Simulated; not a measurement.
# Sn3NiSr, PBE: a self-consistent calculation at fixed positions

Program: an electronic-structure code (development build), plane waves with its own PAW datasets. The cell is a crystal's, with a point defect. It was generated, and needn't be a real material.

## Input

Lengths are in Å, energies in eV and positions fractional. Keys for the starting density, mixing and convergence are left out.

```yaml
crystal:
  lattice:
    - [0.024606, 4.809107, 0.137251]
    - [4.697843, 0.024606, -0.08858]
    - [2.462885, 2.259337, -5.56154]
  atoms:
    - { symbol: Sn, position: [0.764709, 0.231858, 0.517398] }
    - { symbol: Ni, position: [0.220688, 0.712209, 0.530265] }
    - { symbol: Sn, position: [0.424754, 0.41085, 0.146223] }
    - { symbol: Sn, position: [0.639152, 0.680921, 0.693185] }
    - { symbol: Sr, position: [0.994744, 0.983804, 0.004703] }
kpoints:
  mp_grid: { grid: [4, 4, 3], shift: [0.0, 0.0, 0.0] }
magnetization:
  spin_polarized: false
scf:
  occupations: { method: fermi_dirac }
  lower_state_search: "off"
hamiltonian:
  pseudopotentials: { kind: paw }
  xc: pbe
basis:
  ecutwfc: 420
```

## Result

- Free energy: -27455.3199 eV per cell, -5491.0640 eV per atom (its zero depends on the PAW datasets)
- Energy extrapolated to zero smearing: -27455.2817 eV per cell
- Valence electrons: 70
- k-points at the start of the run: 26
- Spin: not polarised

Electrons near each atom are the smooth valence density's integral over a sphere (radii in Å: Sn 1.40, Ni 1.38, Sr 1.40). The spheres may overlap, only waves up to 11 Å⁻¹ are summed, and the values aren't ionic charges.

| Atom | Electrons |
|---|---|
| Sn 1 | 12.44 |
| Ni 2 | 17.34 |
| Sn 3 | 12.35 |
| Sn 4 | 12.73 |
| Sr 5 | 8.03 |

Long-wave Fourier components of the smooth valence density, as the integral over the cell of the density times exp(-iG·r), in electrons:

| h k l | d, Å | Re | Im |
|---|---|---|---|
| 0 0 1 | 5.576 | -17.2 | 5.79 |
| 1 0 0 | 4.506 | -5.86 | -1.38 |
| 0 1 1 | 4.387 | -10.1 | -8.47 |
| 1 0 1 | 4.323 | -10.2 | 0.86 |
| 0 1 0 | 4.271 | -9.32 | 9.39 |
| 1 1 1 | 3.378 | 0.07 | -1.70 |
| 1 -1 0 | 3.338 | -0.46 | 3.77 |
| 1 0 -1 | 3.024 | 6.03 | -0.55 |
| 0 1 2 | 2.969 | 10.7 | 9.96 |
| 1 -1 -1 | 2.951 | 30.5 | -1.20 |
| 1 1 0 | 2.906 | 25.2 | 5.87 |
| 1 1 2 | 2.872 | 28.6 | 1.26 |
| 0 1 -1 | 2.863 | 15.2 | -11.1 |
| 1 0 2 | 2.862 | 10.2 | 0.69 |

This state isn't known to be the ground state. Spin polarisation was switched off, and a magnetic state may lie much lower.
